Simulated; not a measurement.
# Cl6Sc2Cs2, a composed functional: a self-consistent calculation at fixed positions

Program: an electronic-structure code (development build), plane waves with its own PAW datasets. The cell is strained, with displaced atoms. It was generated, and needn't be a real material.

## Input

Lengths are in Å, energies in eV and positions fractional. Keys for the starting density, mixing and convergence are left out.

```yaml
crystal:
  lattice:
    - [7.269697, -0.025152, 0.010447]
    - [-3.65663, 6.310156, 0.012963]
    - [0.008592, 0.017272, 6.007771]
  atoms:
    - { symbol: Cl, position: [0.144542, 0.840768, 0.264502] }
    - { symbol: Cl, position: [0.323653, 0.160444, 0.74749] }
    - { symbol: Cl, position: [0.178357, 0.306101, 0.270438] }
    - { symbol: Cl, position: [0.849099, 0.164743, 0.737857] }
    - { symbol: Cl, position: [0.657784, 0.841933, 0.255305] }
    - { symbol: Cl, position: [0.842838, 0.700289, 0.762456] }
    - { symbol: Sc, position: [0.982044, 0.978944, 0.9797] }
    - { symbol: Sc, position: [0.997168, 0.002204, 0.504995] }
    - { symbol: Cs, position: [0.337131, 0.663907, 0.775807] }
    - { symbol: Cs, position: [0.631355, 0.288621, 0.275986] }
kpoints:
  mp_grid: { grid: [3, 3, 3], shift: [0.5, 0.5, 0.0] }
magnetization:
  spin_polarized: false
scf:
  occupations: { method: fermi_dirac }
  lower_state_search: "off"
hamiltonian:
  pseudopotentials: { kind: paw }
  xc: { exchange: r2scan, correlation: pbe }
basis:
  ecutwfc: 500
```

## Result

- Free energy: -22175.9799 eV per cell, -2217.5980 eV per atom (its zero depends on the PAW datasets)
- Energy extrapolated to zero smearing: -22175.9611 eV per cell
- Valence electrons: 82
- k-points at the start of the run: 14
- Spin: not polarised

Electrons near each atom are the smooth valence density's integral over a sphere (radii in Å: Cl 1.28, Sc 1.40, Cs 1.40). The spheres may overlap, only waves up to 11 Å⁻¹ are summed, and the values aren't ionic charges.

| Atom | Electrons |
|---|---|
| Cl 1 | 6.35 |
| Cl 2 | 6.33 |
| Cl 3 | 6.35 |
| Cl 4 | 6.36 |
| Cl 5 | 6.30 |
| Cl 6 | 6.45 |
| Sc 7 | 9.93 |
| Sc 8 | 9.95 |
| Cs 9 | 6.69 |
| Cs 10 | 6.70 |

Long-wave Fourier components of the smooth valence density, as its integral over the cell times exp(-iG·r), in electrons:

| h k l | d, Å | Re | Im |
|---|---|---|---|
| 1 -1 0 | 6.315 | 21.1 | 0.30 |
| 0 1 0 | 6.297 | 22.6 | 0.23 |
| 1 0 0 | 6.277 | 17.8 | -0.23 |
| 0 0 1 | 6.008 | -1.69 | 1.46 |
| 0 1 1 | 4.359 | -2.46 | 3.50 |
| 1 -1 -1 | 4.354 | 1.40 | -1.45 |
| 1 0 1 | 4.352 | -0.74 | 3.44 |
| 1 -1 1 | 4.352 | -1.39 | 1.88 |
| 0 1 -1 | 4.334 | 0.76 | 3.63 |
| 1 0 -1 | 4.329 | -0.13 | -2.70 |
| 1 -2 0 | 3.647 | 14.6 | -2.03 |
| 2 -1 0 | 3.635 | 14.2 | -1.14 |
| 1 1 0 | 3.625 | 13.6 | 4.12 |
| 2 -2 0 | 3.158 | -0.57 | -0.44 |

This state isn't known to be the ground state.
